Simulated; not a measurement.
# Co2Ge4Ir2, PBE: a self-consistent calculation at fixed positions

Program: an electronic-structure code (development build), plane waves with its own PAW datasets. The cell is a known structure type with other elements put in, then strained and with its atoms displaced. It was generated, and needn't be a real material.

## Input

Lengths are in Å, energies in eV and positions fractional. Keys for the starting density, mixing and convergence are left out.

```yaml
crystal:
  lattice:
    - [3.720884, 0.132047, -0.204361]
    - [1.688972, -4.642822, 0.112821]
    - [0.371566, 0.301036, -6.683052]
  atoms:
    - { symbol: Co, position: [0.090059, 0.880727, 0.714952] }
    - { symbol: Co, position: [0.909913, 0.099452, 0.240308] }
    - { symbol: Ge, position: [0.384474, 0.353928, 0.961091] }
    - { symbol: Ge, position: [0.642649, 0.652441, 0.448624] }
    - { symbol: Ge, position: [0.630237, 0.66345, 0.073926] }
    - { symbol: Ge, position: [0.375863, 0.306551, 0.554451] }
    - { symbol: Ir, position: [0.865621, 0.432422, 0.776938] }
    - { symbol: Ir, position: [0.175283, 0.55844, 0.251428] }
kpoints:
  mp_grid: { grid: [5, 4, 3], shift: [0.0, 0.5, 0.5] }
magnetization:
  spin_polarized: false
scf:
  occupations: { method: fermi_dirac }
  lower_state_search: "off"
hamiltonian:
  pseudopotentials: { kind: paw }
  xc: pbe
basis:
  ecutwfc: 420
```

## Result

- Free energy: -51293.6689 eV per cell, -6411.7086 eV per atom (its zero depends on the PAW datasets)
- Energy extrapolated to zero smearing: -51293.5223 eV per cell
- Valence electrons: 124
- k-points at the start of the run: 30
- Spin: not polarised

Electrons near each atom are the smooth valence density's integral over a sphere (radii in Å: Co 1.39, Ge 1.40, Ir 1.40). The spheres may overlap, only waves up to 11 Å⁻¹ are summed, and the values aren't ionic charges.

| Atom | Electrons |
|---|---|
| Co 1 | 16.40 |
| Co 2 | 16.37 |
| Ge 3 | 14.40 |
| Ge 4 | 13.81 |
| Ge 5 | 14.29 |
| Ge 6 | 13.63 |
| Ir 7 | 16.88 |
| Ir 8 | 17.12 |

Long-wave Fourier components of the smooth valence density, as its integral over the cell times exp(-iG·r), in electrons:

| h k l | d, Å | Re | Im |
|---|---|---|---|
| 0 0 1 | 6.634 | -0.41 | -2.95 |
| 0 1 0 | 4.687 | -26.0 | 0.03 |
| 0 1 -1 | 3.991 | -9.93 | -3.14 |
| 0 1 1 | 3.684 | -1.12 | -1.61 |
| 1 0 0 | 3.518 | 6.71 | -0.15 |
| 1 1 0 | 3.366 | 11.3 | 1.93 |
| 0 0 2 | 3.317 | -15.2 | -7.11 |
| 1 0 1 | 3.294 | 4.74 | 5.56 |
| 1 1 1 | 3.085 | 5.18 | -2.65 |
| 1 0 -1 | 2.951 | -7.81 | -0.04 |
| 1 1 -1 | 2.926 | -2.95 | 1.15 |
| 0 1 -2 | 2.823 | -19.5 | 5.40 |
| 0 1 2 | 2.605 | -12.2 | -9.99 |
| 1 0 2 | 2.591 | -50.6 | -0.56 |

This state isn't known to be the ground state.
